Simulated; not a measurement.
# SrF2, LDA: a self-consistent calculation at fixed positions

Program: an electronic-structure code (development build), plane waves with its own PAW datasets. The cell is strained, with displaced atoms. It was generated, and needn't be a real material.

## Input

Lengths are in Å, energies in eV and positions fractional. Keys for the starting density, mixing and convergence are left out.

```yaml
crystal:
  lattice:
    - [0.000118, 2.847745, 2.82674]
    - [2.840492, -0.007506, 2.834364]
    - [2.834463, 2.849339, -0.001477]
  atoms:
    - { symbol: Sr, position: [0.059059, 0.020978, 0.932037] }
    - { symbol: F, position: [0.335564, 0.249932, 0.231374] }
    - { symbol: F, position: [0.71052, 0.758288, 0.711516] }
kpoints:
  mp_grid: { grid: [6, 6, 6], shift: [0.0, 0.0, 0.0] }
magnetization:
  spin_polarized: false
scf:
  occupations: { method: tetrahedron }
  lower_state_search: "off"
hamiltonian:
  pseudopotentials: { kind: paw }
  xc: lda
basis:
  ecutwfc: 420
```

## Result

- Free energy: -5037.7450 eV per cell, -1679.2483 eV per atom (its zero depends on the PAW datasets)
- Valence electrons: 24
- k-points at the start of the run: 112
- Spin: not polarised

Electrons near each atom are the smooth valence density's integral over a sphere (radii in Å: Sr 1.40, F 0.96). The spheres may overlap, only waves up to 11 Å⁻¹ are summed, and the values aren't ionic charges.

| Atom | Electrons |
|---|---|
| Sr 1 | 8.22 |
| F 2 | 6.72 |
| F 3 | 6.73 |

Long-wave Fourier components of the smooth valence density, as the integral over the cell of the density times exp(-iG·r), in electrons:

| h k l | d, Å | Re | Im |
|---|---|---|---|
| 0 1 0 | 3.288 | 5.48 | -0.69 |
| 0 0 1 | 3.279 | 4.03 | 2.00 |
| 1 1 1 | 3.276 | 10.0 | -0.35 |
| 1 0 0 | 3.276 | 0.45 | -1.22 |
| 1 0 1 | 2.852 | -5.29 | -0.09 |
| 0 1 1 | 2.837 | -6.42 | -0.37 |
| 1 1 0 | 2.831 | -6.05 | -0.41 |
| 1 -1 0 | 2.014 | 9.58 | -1.42 |
| 0 1 -1 | 2.013 | 9.84 | -2.88 |
| 1 1 2 | 2.010 | 9.16 | 2.13 |
| 1 2 1 | 2.006 | 9.66 | -0.61 |
| 2 1 1 | 2.006 | 7.53 | -1.74 |
| 1 0 -1 | 2.002 | 8.79 | -4.05 |
| 1 -1 1 | 1.721 | -1.61 | 0.09 |

This state isn't known to be the ground state.
